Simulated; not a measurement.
# SrMnO3, a composed functional: a self-consistent calculation at fixed positions

Program: an electronic-structure code (development build), plane waves with its own PAW datasets. The cell is a known structure type with other elements put in, at an estimated volume. It was generated, and needn't be a real material.

## Input

Lengths are in Å, energies in eV and positions fractional. Keys for the starting density, mixing and convergence are left out.

```yaml
crystal:
  lattice:
    - [3.879102, 0.0, 0.0]
    - [0.0, 3.879102, 0.0]
    - [0.0, 0.0, 3.879102]
  atoms:
    - { symbol: Sr, position: [0.0, 0.0, 0.0], spin: 0.0 }
    - { symbol: Mn, position: [0.5, 0.5, 0.5], spin: 4.5 }
    - { symbol: O, position: [0.5, 0.0, 0.5], spin: 0.0 }
    - { symbol: O, position: [0.0, 0.5, 0.5], spin: 0.0 }
    - { symbol: O, position: [0.5, 0.5, 0.0], spin: 0.0 }
kpoints:
  mp_grid: { grid: [3, 3, 3], shift: [0, 0, 0] }
magnetization:
  spin_polarized: true
scf:
  occupations: { method: fermi_dirac }
hamiltonian:
  pseudopotentials: { kind: paw }
  xc:
    exchange: hjs_pbesol
    correlation: pbesol
    exx: { coeff: 0.197, omega: 0.21 }
basis:
  ecutwfc: 420
```

## Result

The hybrid ran on the mesh above. Its free energy and density were then corrected to a 5×5×5 mesh, by adding the change that a PBEsol run showed between the two meshes.

- Free energy: -9070.8970 eV per cell, -1814.1794 eV per atom (its zero depends on the PAW datasets)
- Valence electrons: 43
- k-points at the start of the run: 4
- Spin: collinear
- Total spin moment of the cell: about 3.4 μB

Electrons near each atom are the smooth valence density's integral over a sphere (radii in Å: Sr 1.40, Mn 1.40, O 0.95). The spheres may overlap, only waves up to 11 Å⁻¹ are summed, and the values aren't ionic charges. The spin moments are the program's own, from other spheres that don't overlap.

| Atom | Electrons | Spin moment, μB |
|---|---|---|
| Sr 1 | 8.05 | 0.00 |
| Mn 2 | 15.39 | 2.72 |
| O 3 | 5.69 | 0.11 |
| O 4 | 5.69 | 0.11 |
| O 5 | 5.69 | 0.11 |

Long-wave Fourier components of the smooth valence density, as its integral over the cell times exp(-iG·r), in electrons:

| h k l | d, Å | Re | Im |
|---|---|---|---|
| 0 0 1 | 3.879 | -10.6 | 0.00 |
| 0 1 0 | 3.879 | -10.6 | 0.00 |
| 1 0 0 | 3.879 | -10.6 | 0.00 |
| 0 1 1 | 2.743 | 9.45 | 0.00 |
| 0 1 -1 | 2.743 | 9.45 | 0.00 |
| 1 0 1 | 2.743 | 9.45 | 0.00 |
| 1 0 -1 | 2.743 | 9.45 | 0.00 |
| 1 1 0 | 2.743 | 9.45 | 0.00 |
| 1 -1 0 | 2.743 | 9.45 | 0.00 |
| 1 1 1 | 2.240 | 5.17 | 0.00 |
| 1 1 -1 | 2.240 | 5.17 | 0.00 |
| 1 -1 1 | 2.240 | 5.17 | 0.00 |
| 1 -1 -1 | 2.240 | 5.17 | 0.00 |
| 0 0 2 | 1.940 | 17.9 | 0.00 |

This state isn't known to be the ground state.
